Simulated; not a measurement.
# Pd3Ti3Tl3, a composed functional: a self-consistent calculation at fixed positions

Program: an electronic-structure code (development build), plane waves with its own PAW datasets. The cell is a known structure type with other elements put in, then strained and with its atoms displaced. It was generated, and needn't be a real material.

## Input

Lengths are in Å, energies in eV and positions fractional. Keys for the starting density, mixing and convergence are left out.

```yaml
crystal:
  lattice:
    - [7.274842, -0.120646, 0.002323]
    - [-3.741903, 6.117485, -0.051599]
    - [0.001302, -0.032633, 3.984384]
  atoms:
    - { symbol: Pd, position: [0.243378, 0.999546, 0.487318] }
    - { symbol: Pd, position: [0.7396, 0.746338, 0.493241] }
    - { symbol: Pd, position: [0.996604, 0.270707, 0.505678] }
    - { symbol: Ti, position: [0.562712, 0.973355, 0.024875] }
    - { symbol: Ti, position: [0.415033, 0.398597, 0.944163] }
    - { symbol: Ti, position: [0.003965, 0.589586, 0.005772] }
    - { symbol: Tl, position: [0.323603, 0.67634, 0.491895] }
    - { symbol: Tl, position: [0.675856, 0.324827, 0.480784] }
    - { symbol: Tl, position: [0.002151, 0.995432, 0.001277] }
kpoints:
  mp_grid: { grid: [3, 3, 5], shift: [0.5, 0.0, 0.5] }
magnetization:
  spin_polarized: false
scf:
  occupations: { method: gaussian, width: 0.0446 }
  lower_state_search: "off"
hamiltonian:
  pseudopotentials: { kind: paw }
  xc: { exchange: r2scan, correlation: pbe }
basis:
  ecutwfc: 500
```

## Result

- Free energy: -62838.1788 eV per cell, -6982.0199 eV per atom (its zero depends on the PAW datasets)
- Energy extrapolated to zero smearing: -62838.1733 eV per cell
- Valence electrons: 129
- k-points at the start of the run: 23
- Spin: not polarised

Electrons near each atom are the smooth valence density's integral over a sphere (radii in Å: Pd 1.40, Ti 1.40, Tl 1.40). The spheres may overlap, only waves up to 11 Å⁻¹ are summed, and the values aren't ionic charges.

| Atom | Electrons |
|---|---|
| Pd 1 | 17.40 |
| Pd 2 | 17.32 |
| Pd 3 | 17.38 |
| Ti 4 | 10.56 |
| Ti 5 | 10.45 |
| Ti 6 | 10.56 |
| Tl 7 | 11.67 |
| Tl 8 | 11.62 |
| Tl 9 | 11.59 |

Long-wave Fourier components of the smooth valence density, as its integral over the cell times exp(-iG·r), in electrons:

| h k l | d, Å | Re | Im |
|---|---|---|---|
| 1 -1 0 | 6.329 | 4.75 | -0.89 |
| 1 0 0 | 6.143 | 8.73 | -1.40 |
| 0 1 0 | 6.054 | 7.84 | 1.63 |
| 0 0 1 | 3.984 | -25.2 | -1.49 |
| 2 -1 0 | 3.636 | -2.24 | 10.8 |
| 1 -2 0 | 3.581 | 4.03 | -12.3 |
| 1 1 0 | 3.479 | -1.12 | -13.4 |
| 1 -1 1 | 3.385 | -1.34 | 2.71 |
| 1 -1 -1 | 3.358 | 0.80 | -5.51 |
| 1 0 -1 | 3.355 | -5.20 | -0.83 |
| 0 1 -1 | 3.353 | -3.42 | 4.82 |
| 1 0 1 | 3.330 | -1.55 | -1.82 |
| 0 1 1 | 3.303 | 1.49 | -2.53 |
| 2 -2 0 | 3.164 | 5.55 | -5.98 |

This state isn't known to be the ground state.
